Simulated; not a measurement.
# As2HgReK2, PBEsol +U with spin-orbit coupling: a self-consistent calculation at fixed positions

Program: an electronic-structure code (development build), plane waves with its own PAW datasets. The cell is a crystal's, with a point defect. It was generated, and needn't be a real material.

## Input

Lengths are in Å, energies in eV and positions fractional. Keys for the starting density, mixing and convergence are left out.

```yaml
crystal:
  lattice:
    - [2.27522, 3.857029, -0.042085]
    - [-2.260008, 3.848246, -0.029218]
    - [-0.028486, -0.09114, 10.014097]
  atoms:
    - { symbol: As, position: [0.379067, 0.328816, 0.266801] }
    - { symbol: As, position: [0.640708, 0.710029, 0.743704] }
    - { symbol: Hg, position: [0.321449, 0.251164, 0.759061] }
    - { symbol: Re, position: [0.643119, 0.662098, 0.259155] }
    - { symbol: K, position: [0.929938, 0.05974, 0.026319] }
    - { symbol: K, position: [0.050135, 0.005126, 0.486025] }
kpoints:
  mp_grid: { grid: [5, 5, 2], shift: [0.5, 0.5, 0.5] }
magnetization:
  noncollinear: true
  spin_orbit: true
scf:
  occupations: { method: gaussian, width: 0.0997 }
hamiltonian:
  pseudopotentials: { kind: paw_fr }
  xc: pbesol
  hubbard:
    projectors: all-electron-ortho-atomic
    sites: [{ species: Re, l: d, u: 8.2, j: 0.79 }]
basis:
  ecutwfc: 420
```

## Result

- Free energy: -37121.5803 eV per cell, -6186.9300 eV per atom (its zero depends on the PAW datasets)
- Energy extrapolated to zero smearing: -37121.5747 eV per cell
- Valence electrons: 83
- k-points at the start of the run: 25
- Spin: spinor wavefunctions, with every site's spin moment under 0.01 μB

Electrons near each atom are the smooth valence density's integral over a sphere (radii in Å: As 1.40, Hg 1.40, Re 1.40, K 1.40). The spheres may overlap, only waves up to 11 Å⁻¹ are summed, and the values aren't ionic charges.

| Atom | Electrons |
|---|---|
| As 1 | 14.30 |
| As 2 | 14.40 |
| Hg 3 | 18.87 |
| Re 4 | 13.45 |
| K 5 | 7.85 |
| K 6 | 7.86 |

Eigenvalues of the Hubbard occupation matrices (spin and orbital together):

- Re 4 5d: 0.04 0.04 0.14 0.14 0.80 0.80 0.95 0.95 0.98 0.98

Long-wave Fourier components of the smooth valence density, as its integral over the cell times exp(-iG·r), in electrons:

| h k l | d, Å | Re | Im |
|---|---|---|---|
| 0 0 1 | 10.013 | -1.91 | 2.87 |
| 0 0 2 | 5.006 | -40.2 | 3.90 |
| 1 0 0 | 3.915 | -17.5 | -3.69 |
| 0 1 0 | 3.902 | -2.14 | -7.52 |
| 1 1 0 | 3.852 | -14.8 | -2.92 |
| 1 0 -1 | 3.664 | -3.48 | 4.08 |
| 0 1 -1 | 3.641 | -0.85 | -8.76 |
| 0 1 1 | 3.630 | 1.85 | 3.53 |
| 1 0 1 | 3.629 | 5.09 | 3.08 |
| 1 1 -1 | 3.618 | -4.05 | 17.1 |
| 1 1 1 | 3.573 | 4.67 | -12.2 |
| 0 0 3 | 3.338 | 3.36 | -8.73 |
| 1 0 -2 | 3.105 | 30.2 | 7.31 |
| 0 1 -2 | 3.084 | 18.7 | 4.47 |

A later search on this cell and these settings reached a lower state, so the state above isn't the ground state.
